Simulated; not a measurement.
# Se4Y4F4, PBE: a self-consistent calculation at fixed positions

Program: an electronic-structure code (development build), plane waves with its own PAW datasets. The cell is disordered. It was generated, and needn't be a real material.

## Input

Lengths are in Å, energies in eV and positions fractional. Keys for the starting density, mixing and convergence are left out.

```yaml
crystal:
  lattice:
    - [5.242769, -1.470133, 0.497061]
    - [-0.570277, 7.187001, -0.661348]
    - [-0.797755, -0.022876, 6.917706]
  atoms:
    - { symbol: Se, position: [0.386998, 0.412591, 0.625852] }
    - { symbol: Se, position: [0.138349, 0.60216, 0.107425] }
    - { symbol: Se, position: [0.534345, 0.741156, 0.45706] }
    - { symbol: Se, position: [0.774238, 0.502158, 0.350587] }
    - { symbol: "Y", position: [0.792682, 0.207656, 0.628847] }
    - { symbol: "Y", position: [0.275683, 0.121001, 0.935803] }
    - { symbol: "Y", position: [0.628358, 0.795603, 0.89496] }
    - { symbol: "Y", position: [0.15283, 0.952385, 0.393512] }
    - { symbol: F, position: [0.520314, 0.485947, 0.097067] }
    - { symbol: F, position: [0.858188, 0.093017, 0.183748] }
    - { symbol: F, position: [0.822615, 0.322382, 0.003381] }
    - { symbol: F, position: [0.17317, 0.7321, 0.679717] }
kpoints:
  mp_grid: { grid: [4, 3, 3], shift: [0.5, 0.0, 0.0] }
magnetization:
  spin_polarized: false
scf:
  occupations: { method: fermi_dirac, width: 0.0266 }
  lower_state_search: "off"
hamiltonian:
  pseudopotentials: { kind: paw }
  xc: pbe
total_charge: -1
basis:
  ecutwfc: 420
```

## Result

- Free energy: -40498.6781 eV per cell, -3374.8898 eV per atom (its zero depends on the PAW datasets)
- Energy extrapolated to zero smearing: -40498.6641 eV per cell
- Valence electrons: 137
- k-points at the start of the run: 18
- Spin: not polarised

Electrons near each atom are the smooth valence density's integral over a sphere (radii in Å: Se 1.40, Y 1.40, F 0.96). The spheres may overlap, only waves up to 11 Å⁻¹ are summed, and the values aren't ionic charges.

| Atom | Electrons |
|---|---|
| Se 1 | 15.08 |
| Se 2 | 14.95 |
| Se 3 | 15.07 |
| Se 4 | 15.00 |
| Y 5 | 8.83 |
| Y 6 | 8.76 |
| Y 7 | 8.75 |
| Y 8 | 8.79 |
| F 9 | 6.69 |
| F 10 | 6.63 |
| F 11 | 6.66 |
| F 12 | 6.63 |

Long-wave Fourier components of the smooth valence density, as its integral over the cell times exp(-iG·r), in electrons:

| h k l | d, Å | Re | Im |
|---|---|---|---|
| 0 0 1 | 6.929 | -7.61 | -8.24 |
| 0 1 0 | 6.747 | -24.2 | 8.72 |
| 1 0 0 | 5.113 | -9.57 | 2.07 |
| 0 1 -1 | 5.089 | -6.66 | -16.5 |
| 1 -1 0 | 5.018 | 0.18 | 4.53 |
| 0 1 1 | 4.614 | 11.1 | 0.41 |
| 1 0 -1 | 4.220 | 1.12 | 8.41 |
| 1 -1 1 | 4.107 | -18.5 | 7.39 |
| 1 -1 -1 | 4.023 | -2.97 | -5.35 |
| 1 0 1 | 4.016 | 24.8 | -16.0 |
| 1 1 0 | 3.520 | 19.8 | -10.0 |
| 0 0 2 | 3.465 | 15.8 | -10.7 |
| 1 -2 0 | 3.428 | 12.6 | 11.9 |
| 0 2 0 | 3.374 | 2.57 | -5.67 |

This state isn't known to be the ground state.
